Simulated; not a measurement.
# F12Ag2Pd2, a composed functional: a self-consistent calculation at fixed positions

Program: an electronic-structure code (development build), plane waves with its own PAW datasets. The cell is strained, with displaced atoms. It was generated, and needn't be a real material.

## Input

Lengths are in Å, energies in eV and positions fractional. Keys for the starting density, mixing and convergence are left out.

```yaml
crystal:
  lattice:
    - [2.475858, 4.35328, -0.012398]
    - [-5.036354, -0.066547, -0.038538]
    - [-2.215215, -1.363085, 9.665565]
  atoms:
    - { symbol: F, position: [0.360289, 0.93487, 0.13346] }
    - { symbol: F, position: [0.638322, 0.065316, 0.865749] }
    - { symbol: F, position: [0.033053, 0.488814, 0.362939] }
    - { symbol: F, position: [0.966188, 0.520415, 0.636732] }
    - { symbol: Ag, position: [0.498353, 0.500044, 0.496555] }
    - { symbol: F, position: [0.752023, 0.878263, 0.362436] }
    - { symbol: F, position: [0.249339, 0.118249, 0.637791] }
    - { symbol: Ag, position: [0.001361, 0.003963, 0.003644] }
    - { symbol: F, position: [0.429159, 0.176202, 0.368151] }
    - { symbol: F, position: [0.568438, 0.820428, 0.634075] }
    - { symbol: F, position: [0.978728, 0.258549, 0.136696] }
    - { symbol: F, position: [0.018569, 0.744115, 0.865738] }
    - { symbol: F, position: [0.658286, 0.552482, 0.137792] }
    - { symbol: F, position: [0.350207, 0.449787, 0.865044] }
    - { symbol: Pd, position: [0.70626, 0.216008, 0.250065] }
    - { symbol: Pd, position: [0.301375, 0.780479, 0.751685] }
kpoints:
  mp_grid: { grid: [4, 4, 2], shift: [0.0, 0.0, 0.0] }
magnetization:
  spin_polarized: false
scf:
  occupations: { method: fermi_dirac }
  lower_state_search: "off"
hamiltonian:
  pseudopotentials: { kind: paw }
  xc: { exchange: { slater: 0.29, rpbe: 0.71 }, correlation: lda }
basis:
  ecutwfc: 420
```

## Result

- Free energy: -38879.4766 eV per cell, -2429.9673 eV per atom (its zero depends on the PAW datasets)
- Energy extrapolated to zero smearing: -38879.3122 eV per cell
- Valence electrons: 158
- k-points at the start of the run: 20
- Spin: not polarised

Electrons near each atom are the smooth valence density's integral over a sphere (radii in Å: F 0.96, Ag 1.40, Pd 1.40). The spheres may overlap, only waves up to 11 Å⁻¹ are summed, and the values aren't ionic charges.

| Atom | Electrons |
|---|---|
| F 1 | 6.71 |
| F 2 | 6.71 |
| F 3 | 6.72 |
| F 4 | 6.72 |
| Ag 5 | 17.90 |
| F 6 | 6.71 |
| F 7 | 6.69 |
| Ag 8 | 17.91 |
| F 9 | 6.69 |
| F 10 | 6.70 |
| F 11 | 6.73 |
| F 12 | 6.69 |
| F 13 | 6.68 |
| F 14 | 6.68 |
| Pd 15 | 18.27 |
| Pd 16 | 18.27 |

Long-wave Fourier components of the smooth valence density, as its integral over the cell times exp(-iG·r), in electrons:

| h k l | d, Å | Re | Im |
|---|---|---|---|
| 0 0 1 | 9.672 | 0.29 | -0.86 |
| 0 0 2 | 4.836 | -7.82 | 0.35 |
| 0 1 0 | 4.315 | 6.65 | 0.29 |
| 1 -1 -1 | 4.285 | 2.65 | 0.64 |
| 1 0 0 | 4.275 | -9.80 | 0.11 |
| 1 -1 0 | 4.212 | -4.13 | 0.55 |
| 1 0 -1 | 4.136 | -4.05 | 1.04 |
| 0 1 1 | 4.126 | -4.30 | -0.51 |
| 0 1 -1 | 3.778 | 57.4 | -0.27 |
| 1 0 1 | 3.718 | 55.9 | -0.96 |
| 1 -1 -2 | 3.679 | 55.3 | -0.64 |
| 1 -1 1 | 3.542 | -2.60 | -0.08 |
| 1 0 -2 | 3.459 | 8.72 | 0.74 |
| 0 1 2 | 3.427 | -4.46 | -1.58 |

This state isn't known to be the ground state.
